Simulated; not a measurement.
# Cd2Te2N4H8, r2SCAN: a self-consistent calculation at fixed positions

Program: an electronic-structure code (development build), plane waves with its own PAW datasets. The cell is a known structure type with other elements put in, at an estimated volume. It was generated, and needn't be a real material.

## Input

Lengths are in Å, energies in eV and positions fractional. Keys for the starting density, mixing and convergence are left out.

```yaml
crystal:
  lattice:
    - [4.327422, 0.0, 0.0]
    - [0.0, 7.077799, 0.0]
    - [-1.161635, 0.0, 7.394417]
  atoms:
    - { symbol: Cd, position: [0.7668, 0.9555, 0.5505] }
    - { symbol: Cd, position: [0.2332, 0.4555, 0.4495] }
    - { symbol: Te, position: [0.78305, 0.3284, 0.62736] }
    - { symbol: Te, position: [0.21695, 0.8284, 0.37264] }
    - { symbol: "N", position: [0.831, 0.836, 0.8168] }
    - { symbol: "N", position: [0.169, 0.336, 0.1832] }
    - { symbol: H, position: [0.812, 0.689093, 0.805491] }
    - { symbol: H, position: [0.188, 0.189093, 0.194509] }
    - { symbol: H, position: [0.057964, 0.866337, 0.880531] }
    - { symbol: H, position: [0.942036, 0.366337, 0.119469] }
    - { symbol: "N", position: [0.606, 0.904, 0.9323] }
    - { symbol: "N", position: [0.394, 0.404, 0.0677] }
    - { symbol: H, position: [0.602, 0.0404, 0.9186] }
    - { symbol: H, position: [0.398, 0.5404, 0.0814] }
    - { symbol: H, position: [0.7532, 0.8815, 0.0581] }
    - { symbol: H, position: [0.2468, 0.3815, 0.9419] }
kpoints:
  mp_grid: { grid: [4, 3, 3], shift: [0.5, 0.5, 0.5] }
magnetization:
  spin_polarized: false
scf:
  occupations: { method: fermi_dirac }
  lower_state_search: "off"
hamiltonian:
  pseudopotentials: { kind: paw }
  xc: r2scan
basis:
  ecutwfc: 500
```

## Result

- Free energy: -32195.1363 eV per cell, -2012.1960 eV per atom (its zero depends on the PAW datasets)
- Energy extrapolated to zero smearing: -32195.1363 eV per cell
- Valence electrons: 100
- k-points at the start of the run: 12
- Spin: not polarised

Electrons near each atom are the smooth valence density's integral over a sphere (radii in Å: Cd 1.40, Te 1.40, N 1.02, H 0.66). The spheres may overlap, only waves up to 11 Å⁻¹ are summed, and the values aren't ionic charges.

| Atom | Electrons |
|---|---|
| Cd 1 | 18.95 |
| Cd 2 | 18.95 |
| Te 3 | 14.27 |
| Te 4 | 14.27 |
| N 5 | 5.45 |
| N 6 | 5.45 |
| H 7 | 0.91 |
| H 8 | 0.91 |
| H 9 | 0.91 |
| H 10 | 0.91 |
| N 11 | 5.43 |
| N 12 | 5.43 |
| H 13 | 1.06 |
| H 14 | 1.06 |
| H 15 | 0.89 |
| H 16 | 0.89 |

Long-wave Fourier components of the smooth valence density, as its integral over the cell times exp(-iG·r), in electrons:

| h k l | d, Å | Re | Im |
|---|---|---|---|
| 0 0 1 | 7.394 | -38.0 | 0.00 |
| 0 1 1 | 5.113 | 3.18 | 8.92 |
| 0 1 -1 | 5.113 | -3.18 | -8.92 |
| 1 0 0 | 4.275 | 6.56 | 0.00 |
| 1 0 -1 | 3.978 | 24.5 | 0.00 |
| 0 0 2 | 3.697 | 24.5 | 0.00 |
| 1 1 0 | 3.659 | 0.97 | 26.9 |
| 1 -1 0 | 3.659 | -0.97 | 26.9 |
| 0 2 0 | 3.539 | 12.5 | 48.7 |
| 1 0 1 | 3.475 | -42.3 | 0.00 |
| 1 1 -1 | 3.468 | -10.3 | -13.0 |
| 1 -1 -1 | 3.468 | 10.3 | -13.0 |
| 0 1 2 | 3.277 | -21.7 | 1.48 |
| 0 1 -2 | 3.277 | 21.7 | -1.48 |

This state isn't known to be the ground state.
